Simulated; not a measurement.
# NiCl2, r2SCAN: a self-consistent calculation at fixed positions

Program: an electronic-structure code (development build), plane waves with its own PAW datasets. The cell matches entry 2310380 of the Crystallography Open Database, at 1.048 times its volume per atom.

## Input

Lengths are in Å, energies in eV and positions fractional. Keys for the starting density, mixing and convergence are left out.

```yaml
crystal:
  lattice:
    - [1.76886105, 1.02125698, 5.89112494]
    - [-1.76886105, 1.02125698, 5.89112494]
    - [0.0, -2.0425038, 5.89112494]
  atoms:
    - { symbol: Ni, position: [0.0, 0.0, 0.0] }
    - { symbol: Cl, position: [0.2551, 0.2551, 0.2551] }
    - { symbol: Cl, position: [0.7449, 0.7449, 0.7449] }
kpoints:
  mp_grid: { grid: [6, 6, 6], shift: [0.5, 0.5, 0.5] }
magnetization:
  spin_polarized: false
scf:
  occupations: { method: fermi_dirac }
  lower_state_search: "off"
hamiltonian:
  pseudopotentials: { kind: paw }
  xc: r2scan
basis:
  ecutwfc: 500
```

## Result

- Free energy: -8014.0538 eV per cell, -2671.3513 eV per atom (its zero depends on the PAW datasets)
- Energy extrapolated to zero smearing: -8013.9401 eV per cell
- Valence electrons: 32
- k-points at the start of the run: 28
- Spin: not polarised

Electrons near each atom are the smooth valence density's integral over a sphere (radii in Å: Ni 1.38, Cl 1.28). The spheres may overlap, only waves up to 11 Å⁻¹ are summed, and the values aren't ionic charges.

| Atom | Electrons |
|---|---|
| Ni 1 | 17.21 |
| Cl 2 | 6.19 |
| Cl 3 | 6.19 |

Long-wave Fourier components of the smooth valence density, as its integral over the cell times exp(-iG·r), in electrons:

| h k l | d, Å | Re | Im |
|---|---|---|---|
| 1 1 1 | 5.891 | 17.5 | 0.00 |
| 0 1 0 | 3.019 | 13.3 | 0.00 |
| 1 0 0 | 3.019 | 13.3 | 0.00 |
| 0 0 1 | 3.019 | 13.3 | 0.00 |
| 2 2 2 | 2.946 | 6.82 | 0.00 |
| 0 1 1 | 2.895 | 6.71 | 0.00 |
| 1 0 1 | 2.895 | 6.71 | 0.00 |
| 1 1 0 | 2.895 | 6.71 | 0.00 |
| 2 1 1 | 2.518 | 17.4 | 0.00 |
| 1 2 1 | 2.518 | 17.4 | 0.00 |
| 1 1 2 | 2.518 | 17.4 | 0.00 |
| 2 2 1 | 2.315 | 11.0 | 0.00 |
| 2 1 2 | 2.315 | 11.0 | 0.00 |
| 1 2 2 | 2.315 | 11.0 | 0.00 |

This state isn't known to be the ground state.
